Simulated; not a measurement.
# CrSc, PBE: a self-consistent calculation at fixed positions

Program: an electronic-structure code (development build), plane waves with its own PAW datasets. The system is an isolated atom, molecule or cluster in a periodic box.

## Input

Lengths are in Å, energies in eV and positions fractional. Keys for the starting density, mixing and convergence are left out.

```yaml
crystal:
  lattice:
    - [14.330365, 0.0, 0.0]
    - [0.0, 11.923193, 0.0]
    - [0.0, 0.0, 14.172274]
  atoms:
    - { symbol: Cr, position: [0.618754612, 0.539166091, 0.621798396], spin: 0.74 }
    - { symbol: Sc, position: [0.381245388, 0.460833909, 0.378201604], spin: 0.06 }
kpoints:
  mp_grid: { grid: [1, 1, 1], shift: [0.0, 0.0, 0.0] }
magnetization:
  spin_polarized: true
scf:
  occupations: { method: fermi_dirac }
  lower_state_search: "off"
hamiltonian:
  pseudopotentials: { kind: paw }
  xc: pbe
basis:
  ecutwfc: 420
```

## Result

- Free energy: -5505.4570 eV per cell, -2752.7285 eV per atom (its zero depends on the PAW datasets)
- Valence electrons: 25
- Spin: collinear
- Total spin moment of the cell: about 7.0 μB

Electrons near each atom are the smooth valence density's integral over a sphere (radii in Å: Cr 1.40, Sc 1.40). The spheres may overlap, only waves up to 11 Å⁻¹ are summed, and the values aren't ionic charges. The spin moments are the program's own, from other spheres that don't overlap.

| Atom | Electrons | Spin moment, μB |
|---|---|---|
| Cr 1 | 12.75 | 5.61 |
| Sc 2 | 9.24 | 1.04 |

Long-wave Fourier components of the smooth valence density, as its integral over the cell times exp(-iG·r), in electrons:

| h k l | d, Å | Re | Im |
|---|---|---|---|
| 1 0 0 | 14.330 | -17.8 | 2.09 |
| 0 0 1 | 14.172 | -17.5 | 2.14 |
| 0 1 0 | 11.923 | -23.2 | 0.76 |
| 1 0 1 | 10.077 | 1.45 | -3.15 |
| 1 0 -1 | 10.077 | 23.6 | 0.06 |
| 1 1 0 | 9.166 | 12.8 | -2.67 |
| 1 -1 0 | 9.166 | 20.5 | -1.53 |
| 0 1 1 | 9.124 | 12.4 | -2.70 |
| 0 1 -1 | 9.124 | 20.2 | 1.58 |
| 1 1 1 | 7.696 | 4.15 | 3.18 |
| 1 1 -1 | 7.696 | -22.1 | 0.73 |
| 1 -1 1 | 7.696 | -6.86 | 3.09 |
| 1 -1 -1 | 7.696 | -21.9 | -0.85 |
| 2 0 0 | 7.165 | 1.80 | -3.25 |

This state isn't known to be the ground state.
